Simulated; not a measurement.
# SrGaHSi, r2SCAN: a self-consistent calculation at fixed positions

Program: an electronic-structure code (development build), plane waves with its own PAW datasets. The cell matches entry 4124020 of the Crystallography Open Database, at 1.029 times its volume per atom.

## Input

Lengths are in Å, energies in eV and positions fractional. Keys for the starting density, mixing and convergence are left out.

```yaml
crystal:
  lattice:
    - [2.114054, 3.661647, 0.0]
    - [-2.114054, 3.661647, 0.0]
    - [0.0, 0.0, 5.050287]
  atoms:
    - { symbol: Sr, position: [0.0, 0.0, 0.0] }
    - { symbol: Ga, position: [0.6667, 0.6666, 0.5494] }
    - { symbol: H, position: [0.6667, 0.6666, 0.9031] }
    - { symbol: Si, position: [0.3333, 0.3334, 0.4444] }
kpoints:
  mp_grid: { grid: [5, 5, 4], shift: [0.0, 0.0, 0.0] }
magnetization:
  spin_polarized: false
scf:
  occupations: { method: tetrahedron }
  lower_state_search: "off"
hamiltonian:
  pseudopotentials: { kind: paw }
  xc: r2scan
basis:
  ecutwfc: 500
```

## Result

- Free energy: -8002.3834 eV per cell, -2000.5958 eV per atom (its zero depends on the PAW datasets)
- Valence electrons: 28
- k-points at the start of the run: 33
- Spin: not polarised

Electrons near each atom are the smooth valence density's integral over a sphere (radii in Å: Sr 1.40, Ga 1.40, H 0.66, Si 1.40). The spheres may overlap, only waves up to 11 Å⁻¹ are summed, and the values aren't ionic charges.

| Atom | Electrons |
|---|---|
| Sr 1 | 8.01 |
| Ga 2 | 12.20 |
| H 3 | 0.68 |
| Si 4 | 3.30 |

Long-wave Fourier components of the smooth valence density, as its integral over the cell times exp(-iG·r), in electrons:

| h k l | d, Å | Re | Im |
|---|---|---|---|
| 0 0 1 | 5.050 | -5.20 | 3.01 |
| 0 1 0 | 3.662 | -0.70 | 7.82 |
| 1 1 0 | 3.662 | -0.70 | -7.83 |
| 1 0 0 | 3.662 | -0.70 | 7.83 |
| 0 1 1 | 2.965 | 5.94 | -7.47 |
| 0 1 -1 | 2.965 | 12.1 | -4.69 |
| 1 0 1 | 2.965 | 5.93 | -7.47 |
| 1 0 -1 | 2.965 | 12.1 | -4.70 |
| 1 1 1 | 2.965 | 12.1 | 4.70 |
| 1 1 -1 | 2.965 | 5.93 | 7.47 |
| 0 0 2 | 2.525 | 10.9 | -3.87 |
| 1 2 0 | 2.114 | 10.4 | 0.00 |
| 1 -1 0 | 2.114 | 10.4 | 0.00 |
| 2 1 0 | 2.114 | 10.4 | 0.00 |

This state isn't known to be the ground state.
